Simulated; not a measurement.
# Ag2O4Cu2, PBE +U: a self-consistent calculation at fixed positions

Program: an electronic-structure code (development build), plane waves with its own PAW datasets. The cell is a known structure type with other elements put in, at an estimated volume. It was generated, and needn't be a real material.

## Input

Lengths are in Å, energies in eV and positions fractional. Keys for the starting density, mixing and convergence are left out.

```yaml
crystal:
  lattice:
    - [2.90163013, 0.0, 0.0]
    - [-1.45081506, 2.51288543, 0.0]
    - [0.0, 0.0, 12.24275402]
  atoms:
    - { symbol: Ag, position: [0.3333, 0.6667, 0.25] }
    - { symbol: Ag, position: [0.6666, 0.3333, 0.75] }
    - { symbol: O, position: [0.3333, 0.6667, 0.0781] }
    - { symbol: O, position: [0.6666, 0.3333, 0.5781] }
    - { symbol: O, position: [0.3333, 0.6667, 0.4219] }
    - { symbol: O, position: [0.6667, 0.3334, 0.9219] }
    - { symbol: Cu, position: [0.0, 0.0, 0.0] }
    - { symbol: Cu, position: [0.0, 0.0, 0.5] }
kpoints:
  mp_grid: { grid: [7, 7, 2], shift: [0.0, 0.0, 0.0] }
magnetization:
  spin_polarized: true
  magnetic_field: 72.66
scf:
  occupations: { method: fermi_dirac }
hamiltonian:
  pseudopotentials: { kind: paw }
  xc: pbe
  hubbard:
    projectors: all-electron-ortho-atomic
    sites: [{ species: Cu, l: d, u_eff: 4.23 }]
basis:
  ecutwfc: 420
```

## Result

- Free energy: -30690.9376 eV per cell, -3836.3672 eV per atom (its zero depends on the PAW datasets)
- Energy extrapolated to zero smearing: -30690.8978 eV per cell
- Valence electrons: 100
- k-points at the start of the run: 50
- Spin: collinear
- Total spin moment of the cell: about 3.6 μB

Electrons near each atom are the smooth valence density's integral over a sphere (radii in Å: Ag 1.40, O 0.95, Cu 1.40). The spheres may overlap, only waves up to 11 Å⁻¹ are summed, and the values aren't ionic charges. The spin moments are the program's own, from other spheres that don't overlap.

| Atom | Electrons | Spin moment, μB |
|---|---|---|
| Ag 1 | 18.11 | 0.05 |
| Ag 2 | 18.11 | 0.05 |
| O 3 | 5.66 | 0.40 |
| O 4 | 5.66 | 0.40 |
| O 5 | 5.66 | 0.40 |
| O 6 | 5.66 | 0.40 |
| Cu 7 | 19.78 | 0.85 |
| Cu 8 | 19.78 | 0.85 |

Long-wave Fourier components of the smooth valence density, as the integral over the cell of the density times exp(-iG·r), in electrons:

| h k l | d, Å | Re | Im |
|---|---|---|---|
| 0 0 2 | 6.121 | 13.6 | 0.00 |
| 0 0 4 | 3.061 | 47.8 | 0.00 |
| 0 1 0 | 2.513 | 7.81 | 0.00 |
| 1 0 0 | 2.513 | 7.80 | 0.00 |
| 1 -1 0 | 2.513 | 7.80 | -0.01 |
| 0 1 1 | 2.462 | 24.6 | 0.00 |
| 0 1 -1 | 2.462 | -24.6 | 0.00 |
| 1 0 1 | 2.462 | -24.6 | -0.01 |
| 1 0 -1 | 2.462 | 24.6 | 0.01 |
| 1 -1 1 | 2.462 | 24.6 | 0.01 |
| 1 -1 -1 | 2.462 | -24.6 | -0.01 |
| 0 1 2 | 2.325 | 31.2 | 0.00 |
| 0 1 -2 | 2.325 | 31.2 | 0.00 |
| 1 0 2 | 2.325 | 31.2 | 0.00 |

This state isn't known to be the ground state.
